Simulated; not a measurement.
# Ce2Be2As2, a composed functional: a self-consistent calculation at fixed positions

Program: an electronic-structure code (development build), plane waves with its own PAW datasets. The cell is a known structure type with other elements put in, then strained and with its atoms displaced. It was generated, and needn't be a real material.

## Input

Lengths are in Å, energies in eV and positions fractional. Keys for the starting density, mixing and convergence are left out.

```yaml
crystal:
  lattice:
    - [4.088523, 0.022357, -0.058979]
    - [-2.0249, 3.593419, 0.055165]
    - [-0.138153, 0.069446, 9.677102]
  atoms:
    - { symbol: Ce, position: [0.981048, 0.976311, 0.003456] }
    - { symbol: Ce, position: [0.996839, 0.000224, 0.504516] }
    - { symbol: Be, position: [0.284835, 0.660216, 0.75702] }
    - { symbol: Be, position: [0.65997, 0.327206, 0.262045] }
    - { symbol: As, position: [0.347133, 0.660769, 0.254982] }
    - { symbol: As, position: [0.656913, 0.330428, 0.739086] }
kpoints:
  mp_grid: { grid: [5, 5, 2], shift: [0.5, 0.0, 0.5] }
magnetization:
  spin_polarized: false
scf:
  occupations: { method: fermi_dirac, width: 0.0439 }
  lower_state_search: standard
hamiltonian:
  pseudopotentials: { kind: paw }
  xc: { exchange: r2scan, correlation: pbesol }
basis:
  ecutwfc: 500
```

## Result

- Free energy: -23131.6650 eV per cell, -3855.2775 eV per atom (its zero depends on the PAW datasets)
- Energy extrapolated to zero smearing: -23131.6255 eV per cell
- Valence electrons: 58
- k-points at the start of the run: 25
- Spin: not polarised

Electrons near each atom are the smooth valence density's integral over a sphere (radii in Å: Ce 1.40, Be 1.31, As 1.40). The spheres may overlap, only waves up to 11 Å⁻¹ are summed, and the values aren't ionic charges.

| Atom | Electrons |
|---|---|
| Ce 1 | 9.19 |
| Ce 2 | 9.21 |
| Be 3 | 1.72 |
| Be 4 | 1.72 |
| As 5 | 14.16 |
| As 6 | 14.16 |

Long-wave Fourier components of the smooth valence density, as its integral over the cell times exp(-iG·r), in electrons:

| h k l | d, Å | Re | Im |
|---|---|---|---|
| 0 0 1 | 9.673 | -1.49 | 0.05 |
| 0 0 2 | 4.837 | -11.7 | -1.43 |
| 0 1 0 | 3.604 | -0.68 | 0.51 |
| 1 0 0 | 3.572 | -1.76 | 0.86 |
| 1 -1 0 | 3.538 | 0.90 | 0.20 |
| 0 1 1 | 3.393 | 17.9 | 1.82 |
| 1 0 -1 | 3.371 | 17.1 | -0.45 |
| 0 1 -1 | 3.361 | -16.9 | 0.78 |
| 1 -1 -1 | 3.358 | -17.9 | 1.08 |
| 1 0 1 | 3.332 | -15.9 | 0.59 |
| 1 -1 1 | 3.289 | 18.7 | -0.71 |
| 0 0 3 | 3.224 | 3.22 | 0.27 |
| 0 1 2 | 2.910 | 17.3 | 0.67 |
| 1 -1 -2 | 2.901 | 19.2 | -0.23 |

This state isn't known to be the ground state.
